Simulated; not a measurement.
# S6Tl6B2, a composed functional: a self-consistent calculation at fixed positions

Program: an electronic-structure code (development build), plane waves with its own PAW datasets. The cell is strained, with displaced atoms. It was generated, and needn't be a real material.

## Input

Lengths are in Å, energies in eV and positions fractional. Keys for the starting density, mixing and convergence are left out.

```yaml
crystal:
  lattice:
    - [5.63611, -0.107295, 0.039937]
    - [-0.191157, 9.861912, 0.142687]
    - [-0.930902, 0.116077, 6.76211]
  atoms:
    - { symbol: S, position: [0.672323, 0.236777, 0.467765] }
    - { symbol: S, position: [0.327994, 0.7506, 0.564944] }
    - { symbol: Tl, position: [0.730515, 0.565113, 0.329393] }
    - { symbol: Tl, position: [0.233593, 0.087451, 0.661251] }
    - { symbol: Tl, position: [0.249072, 0.446038, 0.671347] }
    - { symbol: Tl, position: [0.712769, 0.96364, 0.31258] }
    - { symbol: B, position: [0.40732, 0.233609, 0.24735] }
    - { symbol: B, position: [0.618465, 0.741503, 0.758012] }
    - { symbol: S, position: [0.273304, 0.065058, 0.178301] }
    - { symbol: S, position: [0.754538, 0.57773, 0.877265] }
    - { symbol: S, position: [0.75854, 0.90974, 0.820333] }
    - { symbol: S, position: [0.253169, 0.415569, 0.146388] }
    - { symbol: Tl, position: [0.862364, 0.249665, 0.98065] }
    - { symbol: Tl, position: [0.185977, 0.756512, 0.016968] }
kpoints:
  mp_grid: { grid: [3, 2, 3], shift: [0.0, 0.5, 0.0] }
magnetization:
  spin_polarized: false
scf:
  occupations: { method: gaussian, width: 0.0213 }
  lower_state_search: "off"
hamiltonian:
  pseudopotentials: { kind: paw }
  xc: { exchange: { b88: 0.27, pbe: 0.73 }, correlation: lda }
basis:
  ecutwfc: 420
```

## Result

- Free energy: -75155.0344 eV per cell, -5368.2167 eV per atom (its zero depends on the PAW datasets)
- Energy extrapolated to zero smearing: -75155.0344 eV per cell
- Valence electrons: 120
- k-points at the start of the run: 9
- Spin: not polarised

Electrons near each atom are the smooth valence density's integral over a sphere (radii in Å: S 1.32, Tl 1.40, B 1.15). The spheres may overlap, only waves up to 11 Å⁻¹ are summed, and the values aren't ionic charges.

| Atom | Electrons |
|---|---|
| S 1 | 5.34 |
| S 2 | 5.32 |
| Tl 3 | 11.15 |
| Tl 4 | 11.14 |
| Tl 5 | 11.16 |
| Tl 6 | 11.22 |
| B 7 | 2.81 |
| B 8 | 2.95 |
| S 9 | 5.48 |
| S 10 | 5.39 |
| S 11 | 5.44 |
| S 12 | 5.29 |
| Tl 13 | 11.19 |
| Tl 14 | 11.18 |

Long-wave Fourier components of the smooth valence density, as the integral over the cell of the density times exp(-iG·r), in electrons:

| h k l | d, Å | Re | Im |
|---|---|---|---|
| 0 1 0 | 9.853 | 0.82 | -2.11 |
| 0 0 1 | 6.766 | 2.98 | -0.09 |
| 0 1 1 | 5.656 | -0.34 | -0.10 |
| 1 0 0 | 5.586 | -0.23 | -1.57 |
| 0 1 -1 | 5.503 | -2.11 | 4.96 |
| 1 -1 0 | 4.933 | 0.29 | 4.20 |
| 0 2 0 | 4.927 | 4.73 | -4.98 |
| 1 1 0 | 4.790 | -1.94 | -2.59 |
| 1 0 -1 | 4.609 | -2.85 | -4.83 |
| 1 -1 -1 | 4.254 | -4.22 | -2.85 |
| 1 1 -1 | 4.099 | 7.16 | -2.98 |
| 1 0 1 | 4.059 | 29.6 | 4.85 |
| 0 2 1 | 4.039 | -18.5 | -0.60 |
| 0 2 -1 | 3.928 | -15.7 | 9.23 |

This state isn't known to be the ground state.
